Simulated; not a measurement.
# Rh6Ce2, r2SCAN: a self-consistent calculation at fixed positions

Program: an electronic-structure code (development build), plane waves with its own PAW datasets. The cell is strained, with displaced atoms. It was generated, and needn't be a real material.

## Input

Lengths are in Å, energies in eV and positions fractional. Keys for the starting density, mixing and convergence are left out.

```yaml
crystal:
  lattice:
    - [4.210278, 0.023014, -4.08832]
    - [0.002245, 3.968718, -0.020769]
    - [4.173475, -0.018524, 4.051517]
  atoms:
    - { symbol: Rh, position: [0.245481, 0.513459, 0.75653] }
    - { symbol: Rh, position: [0.72832, 0.513952, 0.257702] }
    - { symbol: Rh, position: [0.958901, 0.967073, 0.488421] }
    - { symbol: Rh, position: [0.496153, 0.013431, 0.988847] }
    - { symbol: Rh, position: [0.240839, 0.506981, 0.245537] }
    - { symbol: Rh, position: [0.748729, 0.531552, 0.735169] }
    - { symbol: Ce, position: [0.990443, 0.026026, 0.988578] }
    - { symbol: Ce, position: [0.506343, 0.030109, 0.488412] }
kpoints:
  mp_grid: { grid: [3, 5, 3], shift: [0.5, 0.5, 0.0] }
magnetization:
  spin_polarized: false
scf:
  occupations: { method: fermi_dirac }
  lower_state_search: standard
hamiltonian:
  pseudopotentials: { kind: paw }
  xc: r2scan
basis:
  ecutwfc: 500
```

## Result

- Free energy: -51675.7810 eV per cell, -6459.4726 eV per atom (its zero depends on the PAW datasets)
- Energy extrapolated to zero smearing: -51675.6588 eV per cell
- Valence electrons: 126
- k-points at the start of the run: 23
- Spin: not polarised

Electrons near each atom are the smooth valence density's integral over a sphere (radii in Å: Rh 1.40, Ce 1.40). The spheres may overlap, only waves up to 11 Å⁻¹ are summed, and the values aren't ionic charges.

| Atom | Electrons |
|---|---|
| Rh 1 | 16.30 |
| Rh 2 | 16.41 |
| Rh 3 | 16.38 |
| Rh 4 | 16.29 |
| Rh 5 | 16.27 |
| Rh 6 | 16.39 |
| Ce 7 | 9.58 |
| Ce 8 | 9.68 |

Long-wave Fourier components of the smooth valence density, as the integral over the cell of the density times exp(-iG·r), in electrons:

| h k l | d, Å | Re | Im |
|---|---|---|---|
| 1 0 0 | 5.866 | -1.38 | 4.26 |
| 0 0 1 | 5.814 | -1.08 | -0.11 |
| 1 0 1 | 4.192 | -11.6 | -5.90 |
| 1 0 -1 | 4.070 | -12.0 | -6.75 |
| 0 1 0 | 3.969 | -12.7 | 4.54 |
| 1 1 0 | 3.300 | -2.26 | 6.79 |
| 0 1 -1 | 3.288 | 2.53 | -3.63 |
| 1 -1 0 | 3.275 | 2.42 | 0.18 |
| 0 1 1 | 3.268 | -0.46 | -3.15 |
| 2 0 0 | 2.933 | -13.3 | 1.04 |
| 0 0 2 | 2.907 | -12.3 | 3.59 |
| 1 1 1 | 2.883 | -10.9 | -5.80 |
| 1 -1 1 | 2.880 | -12.7 | 0.85 |
| 1 1 -1 | 2.856 | -11.3 | -0.70 |

This state isn't known to be the ground state. Spin polarisation was switched off, and a magnetic state may lie much lower.
